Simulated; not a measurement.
# Sc4Si8F4, PBE: a self-consistent calculation at fixed positions

Program: an electronic-structure code (development build), plane waves with its own PAW datasets. The cell is a known structure type with other elements put in, then strained and with its atoms displaced. It was generated, and needn't be a real material.

## Input

Lengths are in Å, energies in eV and positions fractional. Keys for the starting density, mixing and convergence are left out.

```yaml
crystal:
  lattice:
    - [6.154263, -0.00048, 2.3e-05]
    - [-0.000307, 3.935681, 0.000452]
    - [3.5e-05, 0.001069, 9.304814]
  atoms:
    - { symbol: Sc, position: [0.246514, 0.261425, 0.317199] }
    - { symbol: Sc, position: [0.259808, 0.741085, 0.837037] }
    - { symbol: Sc, position: [0.749609, 0.261382, 0.173317] }
    - { symbol: Sc, position: [0.742108, 0.730643, 0.662523] }
    - { symbol: Si, position: [0.233537, 0.281789, 0.034233] }
    - { symbol: Si, position: [0.278081, 0.748593, 0.534219] }
    - { symbol: Si, position: [0.754943, 0.226821, 0.472068] }
    - { symbol: Si, position: [0.768919, 0.755978, 0.961908] }
    - { symbol: F, position: [0.584626, 0.256113, 0.896639] }
    - { symbol: F, position: [0.920439, 0.745058, 0.409301] }
    - { symbol: F, position: [0.087773, 0.269304, 0.600347] }
    - { symbol: F, position: [0.436518, 0.74064, 0.107864] }
    - { symbol: Si, position: [0.982575, 0.234499, 0.848263] }
    - { symbol: Si, position: [0.531024, 0.77038, 0.358381] }
    - { symbol: Si, position: [0.452225, 0.283572, 0.652241] }
    - { symbol: Si, position: [0.038171, 0.76899, 0.149506] }
kpoints:
  mp_grid: { grid: [3, 5, 2], shift: [0.5, 0.0, 0.0] }
magnetization:
  spin_polarized: false
scf:
  occupations: { method: fermi_dirac }
  lower_state_search: "off"
hamiltonian:
  pseudopotentials: { kind: paw }
  xc: pbe
basis:
  ecutwfc: 420
```

## Result

- Free energy: -16858.3624 eV per cell, -1053.6476 eV per atom (its zero depends on the PAW datasets)
- Energy extrapolated to zero smearing: -16858.2165 eV per cell
- Valence electrons: 104
- k-points at the start of the run: 16
- Spin: not polarised

Electrons near each atom are the smooth valence density's integral over a sphere (radii in Å: Sc 1.40, Si 1.40, F 0.96). The spheres may overlap, only waves up to 11 Å⁻¹ are summed, and the values aren't ionic charges.

| Atom | Electrons |
|---|---|
| Sc 1 | 9.72 |
| Sc 2 | 9.77 |
| Sc 3 | 9.67 |
| Sc 4 | 9.76 |
| Si 5 | 3.53 |
| Si 6 | 3.53 |
| Si 7 | 3.38 |
| Si 8 | 3.36 |
| F 9 | 6.67 |
| F 10 | 6.68 |
| F 11 | 6.68 |
| F 12 | 6.67 |
| Si 13 | 3.51 |
| Si 14 | 3.56 |
| Si 15 | 3.52 |
| Si 16 | 3.52 |

Long-wave Fourier components of the smooth valence density, as its integral over the cell times exp(-iG·r), in electrons:

| h k l | d, Å | Re | Im |
|---|---|---|---|
| 0 0 1 | 9.305 | -0.15 | -0.36 |
| 1 0 0 | 6.154 | -0.91 | -0.17 |
| 1 0 1 | 5.133 | -11.1 | -1.46 |
| 1 0 -1 | 5.133 | -11.1 | -0.37 |
| 0 0 2 | 4.652 | -4.94 | -0.99 |
| 0 1 0 | 3.936 | -3.77 | 0.13 |
| 1 0 2 | 3.711 | 11.3 | 1.95 |
| 1 0 -2 | 3.711 | -8.63 | 1.01 |
| 0 1 1 | 3.625 | -7.65 | -1.74 |
| 0 1 -1 | 3.624 | 8.18 | 0.02 |
| 1 -1 0 | 3.316 | 0.95 | 1.91 |
| 1 1 0 | 3.315 | -0.50 | -0.95 |
| 1 -1 -1 | 3.124 | -16.2 | 0.13 |
| 1 -1 1 | 3.123 | -15.3 | 0.10 |

This state isn't known to be the ground state.
